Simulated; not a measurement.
# Ga3Nb, BLYP: a self-consistent calculation at fixed positions

Program: an electronic-structure code (development build), plane waves with its own PAW datasets. The cell is strained, with displaced atoms. It was generated, and needn't be a real material.

## Input

Lengths are in Å, energies in eV and positions fractional. Keys for the starting density, mixing and convergence are left out.

```yaml
crystal:
  lattice:
    - [0.054511, 3.78262, -0.044097]
    - [3.880068, 0.054511, -0.011031]
    - [1.980008, 1.969411, -4.298585]
  atoms:
    - { symbol: Ga, position: [0.518291, 0.502137, 0.982622] }
    - { symbol: Nb, position: [0.022617, 0.018617, 0.989576] }
    - { symbol: Ga, position: [0.752055, 0.270583, 0.484147] }
    - { symbol: Ga, position: [0.247812, 0.751012, 0.474355] }
kpoints:
  mp_grid: { grid: [5, 5, 4], shift: [0.5, 0.5, 0.5] }
magnetization:
  spin_polarized: false
scf:
  occupations: { method: cold, width: 0.0436 }
  lower_state_search: "off"
hamiltonian:
  pseudopotentials: { kind: paw }
  xc: blyp
basis:
  ecutwfc: 420
```

## Result

- Free energy: -15943.8586 eV per cell, -3985.9646 eV per atom (its zero depends on the PAW datasets)
- Energy extrapolated to zero smearing: -15943.8587 eV per cell
- Valence electrons: 52
- k-points at the start of the run: 50
- Spin: not polarised

Electrons near each atom are the smooth valence density's integral over a sphere (radii in Å: Ga 1.40, Nb 1.40). The spheres may overlap, only waves up to 11 Å⁻¹ are summed, and the values aren't ionic charges.

| Atom | Electrons |
|---|---|
| Ga 1 | 12.28 |
| Nb 2 | 11.47 |
| Ga 3 | 12.27 |
| Ga 4 | 12.27 |

Long-wave Fourier components of the smooth valence density, as its integral over the cell times exp(-iG·r), in electrons:

| h k l | d, Å | Re | Im |
|---|---|---|---|
| 0 0 1 | 4.270 | -1.33 | -1.01 |
| 0 1 1 | 3.539 | 0.05 | -1.27 |
| 0 1 0 | 3.525 | -3.08 | -0.73 |
| 1 0 1 | 3.487 | -2.73 | -0.69 |
| 1 0 0 | 3.428 | -1.66 | 0.00 |
| 1 1 1 | 2.747 | -2.48 | -2.47 |
| 1 -1 0 | 2.670 | -2.61 | -2.18 |
| 1 1 2 | 2.332 | 27.7 | 3.05 |
| 0 1 2 | 2.301 | -4.77 | -1.88 |
| 1 0 2 | 2.300 | -1.91 | -0.55 |
| 0 1 -1 | 2.289 | -2.64 | 0.01 |
| 1 1 0 | 2.288 | 27.4 | -3.21 |
| 1 -1 1 | 2.277 | 27.3 | 3.27 |
| 1 -1 -1 | 2.251 | 27.0 | -2.93 |

This state isn't known to be the ground state.
